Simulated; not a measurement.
# K2I6V2, a composed functional: a self-consistent calculation at fixed positions

Program: an electronic-structure code (development build), plane waves with its own PAW datasets. The cell is a known structure type with other elements put in, then strained and with its atoms displaced. It was generated, and needn't be a real material.

## Input

Lengths are in Å, energies in eV and positions fractional. Keys for the starting density, mixing and convergence are left out.

```yaml
crystal:
  lattice:
    - [3.839896, 6.86689, -0.029399]
    - [-3.767482, 6.825082, 0.203618]
    - [-0.194296, 0.083871, 6.911523]
  atoms:
    - { symbol: K, position: [0.305096, 0.370139, 0.232512] }
    - { symbol: K, position: [0.661537, 0.696253, 0.756629] }
    - { symbol: I, position: [0.228572, 0.629141, 0.708068] }
    - { symbol: I, position: [0.354398, 0.819228, 0.233948] }
    - { symbol: I, position: [0.133694, 0.191804, 0.72538] }
    - { symbol: I, position: [0.856233, 0.312207, 0.251898] }
    - { symbol: I, position: [0.674334, 0.153182, 0.780403] }
    - { symbol: I, position: [0.855716, 0.83455, 0.242922] }
    - { symbol: V, position: [0.995314, 0.022114, 0.98431] }
    - { symbol: V, position: [0.012766, 0.978511, 0.529246] }
kpoints:
  mp_grid: { grid: [3, 3, 3], shift: [0.0, 0.0, 0.0] }
magnetization:
  spin_polarized: false
scf:
  occupations: { method: fermi_dirac }
  lower_state_search: "off"
hamiltonian:
  pseudopotentials: { kind: paw }
  xc: { exchange: b88, correlation: vwn5 }
basis:
  ecutwfc: 420
```

## Result

- Free energy: -54594.8337 eV per cell, -5459.4834 eV per atom (its zero depends on the PAW datasets)
- Energy extrapolated to zero smearing: -54594.5824 eV per cell
- Valence electrons: 146
- k-points at the start of the run: 14
- Spin: not polarised

Electrons near each atom are the smooth valence density's integral over a sphere (radii in Å: K 1.40, I 1.40, V 1.40). The spheres may overlap, only waves up to 11 Å⁻¹ are summed, and the values aren't ionic charges.

| Atom | Electrons |
|---|---|
| K 1 | 7.79 |
| K 2 | 7.78 |
| I 3 | 15.22 |
| I 4 | 15.17 |
| I 5 | 15.21 |
| I 6 | 15.20 |
| I 7 | 15.23 |
| I 8 | 15.20 |
| V 9 | 12.01 |
| V 10 | 11.98 |

Long-wave Fourier components of the smooth valence density, as its integral over the cell times exp(-iG·r), in electrons:

| h k l | d, Å | Re | Im |
|---|---|---|---|
| 0 0 1 | 6.901 | -0.08 | 2.39 |
| 1 1 0 | 6.844 | 33.7 | -0.63 |
| 1 0 0 | 6.676 | 31.4 | -2.32 |
| 0 1 0 | 6.610 | 27.2 | -1.15 |
| 0 1 1 | 4.932 | 18.0 | -2.65 |
| 1 1 1 | 4.922 | -10.4 | 1.80 |
| 1 0 -1 | 4.896 | -13.9 | 9.61 |
| 1 1 -1 | 4.799 | 9.94 | -2.69 |
| 1 0 1 | 4.707 | 5.99 | 5.13 |
| 0 1 -1 | 4.629 | -10.3 | -5.29 |
| 2 1 0 | 3.932 | 6.05 | -6.53 |
| 1 2 0 | 3.891 | 6.09 | -1.58 |
| 1 -1 0 | 3.799 | 8.10 | 20.7 |
| 1 2 1 | 3.467 | 7.80 | -1.08 |

This state isn't known to be the ground state.
